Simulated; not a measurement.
# YSe, r2SCAN: a self-consistent calculation at fixed positions

Program: an electronic-structure code (development build), plane waves with its own PAW datasets. The cell is a known structure type with other elements put in, then strained and with its atoms displaced. It was generated, and needn't be a real material.

## Input

Lengths are in Å, energies in eV and positions fractional. Keys for the starting density, mixing and convergence are left out.

```yaml
crystal:
  lattice:
    - [0.044555, 3.116049, 3.025392]
    - [3.075525, 0.032256, 3.03769]
    - [3.081163, 3.133985, 0.026619]
  atoms:
    - { symbol: "Y", position: [0.051866, 0.924239, 0.038328] }
    - { symbol: Se, position: [0.381768, 0.575544, 0.578579] }
kpoints:
  mp_grid: { grid: [5, 5, 5], shift: [0.5, 0.0, 0.0] }
magnetization:
  spin_polarized: false
scf:
  occupations: { method: fermi_dirac }
  lower_state_search: "off"
hamiltonian:
  pseudopotentials: { kind: paw }
  xc: r2scan
basis:
  ecutwfc: 500
```

## Result

- Free energy: -9340.7245 eV per cell, -4670.3622 eV per atom (its zero depends on the PAW datasets)
- Energy extrapolated to zero smearing: -9340.6916 eV per cell
- Valence electrons: 27
- k-points at the start of the run: 63
- Spin: not polarised

Electrons near each atom are the smooth valence density's integral over a sphere (radii in Å: Y 1.40, Se 1.40). The spheres may overlap, only waves up to 11 Å⁻¹ are summed, and the values aren't ionic charges.

| Atom | Electrons |
|---|---|
| Y 1 | 8.90 |
| Se 2 | 15.23 |

Long-wave Fourier components of the smooth valence density, as its integral over the cell times exp(-iG·r), in electrons:

| h k l | d, Å | Re | Im |
|---|---|---|---|
| 1 1 1 | 3.574 | -5.64 | 2.16 |
| 0 0 1 | 3.532 | -4.65 | 4.28 |
| 0 1 0 | 3.525 | -5.22 | 8.40 |
| 1 0 0 | 3.505 | -3.00 | -10.2 |
| 1 0 1 | 3.109 | 15.4 | -0.19 |
| 0 1 1 | 3.056 | 11.4 | -7.84 |
| 1 1 0 | 3.018 | 15.8 | 3.69 |
| 1 1 2 | 2.197 | 9.51 | -6.68 |
| 2 1 1 | 2.170 | 10.4 | 2.80 |
| 1 -1 0 | 2.162 | 5.21 | 5.47 |
| 1 2 1 | 2.161 | 9.44 | -4.16 |
| 0 1 -1 | 2.160 | 10.9 | 2.36 |
| 1 0 -1 | 2.134 | 5.91 | 7.53 |
| 2 1 2 | 1.879 | -5.21 | -1.65 |

This state isn't known to be the ground state.
